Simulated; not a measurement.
# ICoO4Bi2, a composed functional: a self-consistent calculation at fixed positions

Program: an electronic-structure code (development build), plane waves with its own PAW datasets. The cell is a slab in vacuum. It was generated, and needn't be a real material.

## Input

Lengths are in Å, energies in eV and positions fractional. Keys for the starting density, mixing and convergence are left out.

```yaml
crystal:
  lattice:
    - [3.716362, 0.0, 0.0]
    - [-0.221462, -3.605557, 0.0]
    - [0.0, 0.0, 23.77452154]
  atoms:
    - { symbol: I, position: [0.13599, 0.908961, 0.6424744] }
    - { symbol: Co, position: [0.056057, 0.949853, 0.45488424] }
    - { symbol: O, position: [0.021828, 0.481582, 0.40588386] }
    - { symbol: O, position: [0.512149, 0.971215, 0.40640457] }
    - { symbol: O, position: [0.076537, 0.445639, 0.51305589] }
    - { symbol: O, position: [0.563428, 0.964363, 0.51008453] }
    - { symbol: Bi, position: [0.535567, 0.506104, 0.3575256] }
    - { symbol: Bi, position: [0.592056, 0.439877, 0.55521963] }
kpoints:
  mp_grid: { grid: [5, 5, 1], shift: [0.0, 0.0, 0.0] }
magnetization:
  spin_polarized: false
scf:
  occupations: { method: fermi_dirac }
  lower_state_search: "off"
hamiltonian:
  pseudopotentials: { kind: paw }
  xc: { exchange: { rpbe: 0.33, pbe: 0.67 }, correlation: pbe }
efield:
  axis: 3
  dipole_correction: true
basis:
  ecutwfc: 420
```

## Result

- Free energy: -39712.8761 eV per cell, -4964.1095 eV per atom (its zero depends on the PAW datasets)
- Energy extrapolated to zero smearing: -39712.7505 eV per cell
- Valence electrons: 88
- k-points at the start of the run: 13
- Spin: not polarised

Electrons near each atom are the smooth valence density's integral over a sphere (radii in Å: I 1.40, Co 1.39, O 0.95, Bi 1.40). The spheres may overlap, only waves up to 11 Å⁻¹ are summed, and the values aren't ionic charges.

| Atom | Electrons |
|---|---|
| I 1 | 15.08 |
| Co 2 | 16.38 |
| O 3 | 5.65 |
| O 4 | 5.68 |
| O 5 | 5.69 |
| O 6 | 5.70 |
| Bi 7 | 12.96 |
| Bi 8 | 13.09 |

Long-wave Fourier components of the smooth valence density, as its integral over the cell times exp(-iG·r), in electrons:

| h k l | d, Å | Re | Im |
|---|---|---|---|
| 0 0 1 | 23.774 | -71.8 | -3.84 |
| 0 0 2 | 11.887 | 34.5 | 6.93 |
| 0 0 3 | 7.925 | -0.40 | -8.45 |
| 0 0 4 | 5.944 | -12.8 | 7.60 |
| 0 0 5 | 4.755 | 5.86 | -4.12 |
| 0 0 6 | 3.962 | 6.78 | -1.12 |
| 1 0 0 | 3.709 | 3.19 | -7.04 |
| 1 0 1 | 3.665 | 1.61 | 11.6 |
| 1 0 -1 | 3.665 | -9.15 | -2.47 |
| 0 1 0 | 3.606 | 4.85 | 7.19 |
| 0 1 1 | 3.565 | -6.82 | 3.57 |
| 0 1 -1 | 3.565 | -2.69 | -12.9 |
| 1 0 2 | 3.541 | 0.33 | -3.64 |
| 1 0 -2 | 3.541 | 9.51 | 5.41 |

This state isn't known to be the ground state.
